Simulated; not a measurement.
# BCl3, r2SCAN: a self-consistent calculation at fixed positions

Program: an electronic-structure code (development build), plane waves with its own PAW datasets. The system is an isolated atom, molecule or cluster in a periodic box.

## Input

Lengths are in Å, energies in eV and positions fractional. Keys for the starting density, mixing and convergence are left out.

```yaml
crystal:
  lattice:
    - [15.099617, 0.0, 0.0]
    - [0.0, 15.099617, 0.0]
    - [0.0, 0.0, 15.099617]
  atoms:
    - { symbol: B, position: [0.5, 0.5, 0.5] }
    - { symbol: Cl, position: [0.615948292, 0.5, 0.5] }
    - { symbol: Cl, position: [0.442025854, 0.600414167, 0.5] }
    - { symbol: Cl, position: [0.442025854, 0.399585833, 0.5] }
kpoints:
  mp_grid: { grid: [1, 1, 1], shift: [0.0, 0.0, 0.0] }
magnetization:
  spin_polarized: false
scf:
  occupations: { method: fermi_dirac }
  lower_state_search: "off"
hamiltonian:
  pseudopotentials: { kind: paw }
  xc: r2scan
basis:
  ecutwfc: 500
```

## Result

- Free energy: -3411.4295 eV per cell, -852.8574 eV per atom (its zero depends on the PAW datasets)
- Energy extrapolated to zero smearing: -3411.4295 eV per cell
- Valence electrons: 24
- k-points at the start of the run: 1
- Spin: not polarised

Electrons near each atom are the smooth valence density's integral over a sphere (radii in Å: B 1.15, Cl 1.28). The spheres may overlap, only waves up to 11 Å⁻¹ are summed, and the values aren't ionic charges.

| Atom | Electrons |
|---|---|
| B 1 | 3.45 |
| Cl 2 | 6.35 |
| Cl 3 | 6.35 |
| Cl 4 | 6.35 |

Long-wave Fourier components of the smooth valence density, as its integral over the cell times exp(-iG·r), in electrons:

| h k l | d, Å | Re | Im |
|---|---|---|---|
| 0 0 1 | 15.100 | -23.3 | 0.00 |
| 0 1 0 | 15.100 | -20.7 | 0.00 |
| 1 0 0 | 15.100 | -20.7 | -0.31 |
| 0 1 1 | 10.677 | 20.1 | 0.00 |
| 0 1 -1 | 10.677 | 20.1 | 0.00 |
| 1 0 1 | 10.677 | 20.1 | 0.30 |
| 1 0 -1 | 10.677 | 20.1 | 0.30 |
| 1 1 0 | 10.677 | 17.7 | -0.58 |
| 1 -1 0 | 10.677 | 17.7 | -0.58 |
| 1 1 1 | 8.718 | -17.1 | 0.56 |
| 1 1 -1 | 8.718 | -17.1 | 0.56 |
| 1 -1 1 | 8.718 | -17.1 | 0.56 |
| 1 -1 -1 | 8.718 | -17.1 | 0.56 |
| 0 0 2 | 7.550 | 21.3 | 0.00 |

This state isn't known to be the ground state.
